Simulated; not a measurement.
# Au2TmIn, a composed functional: a self-consistent calculation at fixed positions

Program: an electronic-structure code (development build), plane waves with its own PAW datasets. The cell is strained, with displaced atoms. It was generated, and needn't be a real material.

## Input

Lengths are in Å, energies in eV and positions fractional. Keys for the starting density, mixing and convergence are left out.

```yaml
crystal:
  lattice:
    - [0.059813, 3.420613, 3.436524]
    - [3.527565, 0.039519, 3.456818]
    - [3.493572, 3.406914, 0.073512]
  atoms:
    - { symbol: Au, position: [0.217106, 0.23095, 0.273006] }
    - { symbol: Au, position: [0.783685, 0.705094, 0.77158] }
    - { symbol: Tm, position: [0.497484, 0.49339, 0.510042] }
    - { symbol: In, position: [0.971526, 0.989228, 0.04862] }
kpoints:
  mp_grid: { grid: [5, 5, 5], shift: [0.0, 0.5, 0.5] }
magnetization:
  spin_polarized: false
scf:
  occupations: { method: fermi_dirac }
  lower_state_search: "off"
hamiltonian:
  pseudopotentials: { kind: paw }
  xc: { exchange: { b88: 0.65, pbe: 0.35 }, correlation: pbe }
basis:
  ecutwfc: 420
```

## Result

- Free energy: -44897.9629 eV per cell, -11224.4907 eV per atom (its zero depends on the PAW datasets)
- Energy extrapolated to zero smearing: -44897.7607 eV per cell
- Valence electrons: 74
- k-points at the start of the run: 63
- Spin: not polarised

Electrons near each atom are the smooth valence density's integral over a sphere (radii in Å: Au 1.40, Tm 1.40, In 1.40). The spheres may overlap, only waves up to 11 Å⁻¹ are summed, and the values aren't ionic charges.

| Atom | Electrons |
|---|---|
| Au 1 | 17.91 |
| Au 2 | 17.93 |
| Tm 3 | 21.01 |
| In 4 | 11.51 |

Long-wave Fourier components of the smooth valence density, as the integral over the cell of the density times exp(-iG·r), in electrons:

| h k l | d, Å | Re | Im |
|---|---|---|---|
| 1 1 1 | 4.024 | -12.4 | -0.65 |
| 0 1 0 | 3.962 | -11.1 | -0.58 |
| 1 0 0 | 3.933 | -3.03 | 1.34 |
| 0 0 1 | 3.911 | -9.30 | -1.62 |
| 0 1 1 | 3.480 | -0.88 | -3.98 |
| 1 1 0 | 3.409 | -0.29 | -2.08 |
| 1 0 1 | 3.394 | 0.01 | 1.76 |
| 1 2 1 | 2.469 | 38.5 | 5.46 |
| 1 1 2 | 2.438 | 38.0 | -4.64 |
| 2 1 1 | 2.424 | 37.3 | 1.85 |
| 1 -1 0 | 2.421 | 37.2 | -3.29 |
| 1 0 -1 | 2.403 | 36.7 | 6.33 |
| 0 1 -1 | 2.386 | 36.2 | 9.68 |
| 1 2 2 | 2.113 | -6.83 | -1.10 |

This state isn't known to be the ground state. Spin polarisation was switched off, and a magnetic state may lie much lower.
